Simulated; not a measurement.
# Pr2Mg2, r2SCAN: a self-consistent calculation at fixed positions

Program: an electronic-structure code (development build), plane waves with its own PAW datasets. The cell is strained, with displaced atoms. It was generated, and needn't be a real material.

## Input

Lengths are in Å, energies in eV and positions fractional. Keys for the starting density, mixing and convergence are left out.

```yaml
crystal:
  lattice:
    - [3.913353, 0.044417, -3.925331]
    - [-0.008649, 3.997947, -0.053067]
    - [3.96092, -0.061716, 3.972899]
  atoms:
    - { symbol: Pr, position: [0.001435, 0.490999, 0.513538] }
    - { symbol: Pr, position: [0.490971, 0.492944, 0.007118] }
    - { symbol: Mg, position: [0.996537, 0.988605, 0.004278] }
    - { symbol: Mg, position: [0.513772, 0.011687, 0.492916] }
kpoints:
  mp_grid: { grid: [3, 5, 3], shift: [0.0, 0.0, 0.0] }
magnetization:
  spin_polarized: false
scf:
  occupations: { method: fermi_dirac }
  lower_state_search: standard
hamiltonian:
  pseudopotentials: { kind: paw }
  xc: r2scan
basis:
  ecutwfc: 500
```

## Result

- Free energy: -17747.4482 eV per cell, -4436.8620 eV per atom (its zero depends on the PAW datasets)
- Energy extrapolated to zero smearing: -17747.1259 eV per cell
- Valence electrons: 46
- k-points at the start of the run: 23
- Spin: not polarised

Electrons near each atom are the smooth valence density's integral over a sphere (radii in Å: Pr 1.40, Mg 1.40). The spheres may overlap, only waves up to 11 Å⁻¹ are summed, and the values aren't ionic charges.

| Atom | Electrons |
|---|---|
| Pr 1 | 10.35 |
| Pr 2 | 10.35 |
| Mg 3 | 8.87 |
| Mg 4 | 8.88 |

Long-wave Fourier components of the smooth valence density, as its integral over the cell times exp(-iG·r), in electrons:

| h k l | d, Å | Re | Im |
|---|---|---|---|
| 0 0 1 | 5.609 | 0.03 | -0.23 |
| 1 0 0 | 5.542 | 0.05 | 0.31 |
| 0 1 0 | 3.997 | 0.55 | -0.80 |
| 1 0 -1 | 3.948 | 0.68 | -2.02 |
| 1 0 1 | 3.937 | 0.74 | 0.25 |
| 0 1 -1 | 3.289 | -0.02 | 1.91 |
| 1 1 0 | 3.266 | 0.04 | 2.18 |
| 0 1 1 | 3.222 | -0.01 | 0.38 |
| 1 -1 0 | 3.218 | 0.00 | 0.19 |
| 1 1 -1 | 2.847 | 23.7 | 0.84 |
| 1 -1 1 | 2.811 | 23.7 | -1.23 |
| 0 0 2 | 2.804 | 23.6 | -1.06 |
| 1 1 1 | 2.799 | 23.6 | -0.24 |
| 1 -1 -1 | 2.772 | 23.4 | -0.17 |

This state isn't known to be the ground state.
